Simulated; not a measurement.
# Eu2Ag2Bi2Sm2, PBE: a self-consistent calculation at fixed positions

Program: an electronic-structure code (development build), plane waves with its own PAW datasets. The cell is disordered. It was generated, and needn't be a real material.

## Input

Lengths are in Å, energies in eV and positions fractional. Keys for the starting density, mixing and convergence are left out.

```yaml
crystal:
  lattice:
    - [5.910967, -0.241451, 0.393683]
    - [-0.292907, 5.655638, 1.710559]
    - [0.602419, -0.146822, 6.126121]
  atoms:
    - { symbol: Eu, position: [0.621969, 0.318762, 0.932595] }
    - { symbol: Eu, position: [0.616148, 0.763186, 0.360975] }
    - { symbol: Ag, position: [0.12006, 0.319583, 0.979855] }
    - { symbol: Ag, position: [0.326927, 0.306205, 0.458029] }
    - { symbol: Bi, position: [0.302632, 0.779099, 0.030218] }
    - { symbol: Bi, position: [0.916612, 0.938967, 0.907382] }
    - { symbol: Sm, position: [0.822225, 0.258491, 0.42835] }
    - { symbol: Sm, position: [0.076264, 0.687614, 0.569228] }
kpoints:
  mp_grid: { grid: [3, 3, 3], shift: [0.0, 0.0, 0.0] }
magnetization:
  spin_polarized: false
scf:
  occupations: { method: fermi_dirac }
  lower_state_search: "off"
hamiltonian:
  pseudopotentials: { kind: paw }
  xc: pbe
basis:
  ecutwfc: 420
```

## Result

- Free energy: -73972.8915 eV per cell, -9246.6114 eV per atom (its zero depends on the PAW datasets)
- Energy extrapolated to zero smearing: -73971.4240 eV per cell
- Valence electrons: 134
- k-points at the start of the run: 14
- Spin: not polarised

Electrons near each atom are the smooth valence density's integral over a sphere (radii in Å: Eu 1.40, Ag 1.40, Bi 1.40, Sm 1.40). The spheres may overlap, only waves up to 11 Å⁻¹ are summed, and the values aren't ionic charges.

| Atom | Electrons |
|---|---|
| Eu 1 | 14.88 |
| Eu 2 | 14.99 |
| Ag 3 | 18.24 |
| Ag 4 | 18.12 |
| Bi 5 | 13.02 |
| Bi 6 | 13.20 |
| Sm 7 | 13.89 |
| Sm 8 | 13.91 |

Long-wave Fourier components of the smooth valence density, as its integral over the cell times exp(-iG·r), in electrons:

| h k l | d, Å | Re | Im |
|---|---|---|---|
| 0 0 1 | 5.838 | 2.85 | -3.05 |
| 1 0 0 | 5.808 | 7.82 | -6.89 |
| 0 1 0 | 5.673 | -9.77 | -14.0 |
| 0 1 1 | 4.780 | 11.2 | -2.68 |
| 1 0 1 | 4.573 | 8.97 | 10.2 |
| 1 -1 0 | 4.320 | 4.17 | 11.0 |
| 1 1 0 | 3.839 | 3.89 | 10.1 |
| 1 1 1 | 3.797 | -0.65 | -0.25 |
| 1 0 -1 | 3.775 | 4.11 | -17.7 |
| 0 1 -1 | 3.602 | 4.75 | -4.46 |
| 1 -1 -1 | 3.593 | -15.8 | 6.89 |
| 1 -1 1 | 3.363 | 9.48 | 2.66 |
| 0 1 2 | 2.947 | 8.75 | -17.9 |
| 0 0 2 | 2.919 | 47.9 | 29.9 |

This state isn't known to be the ground state.
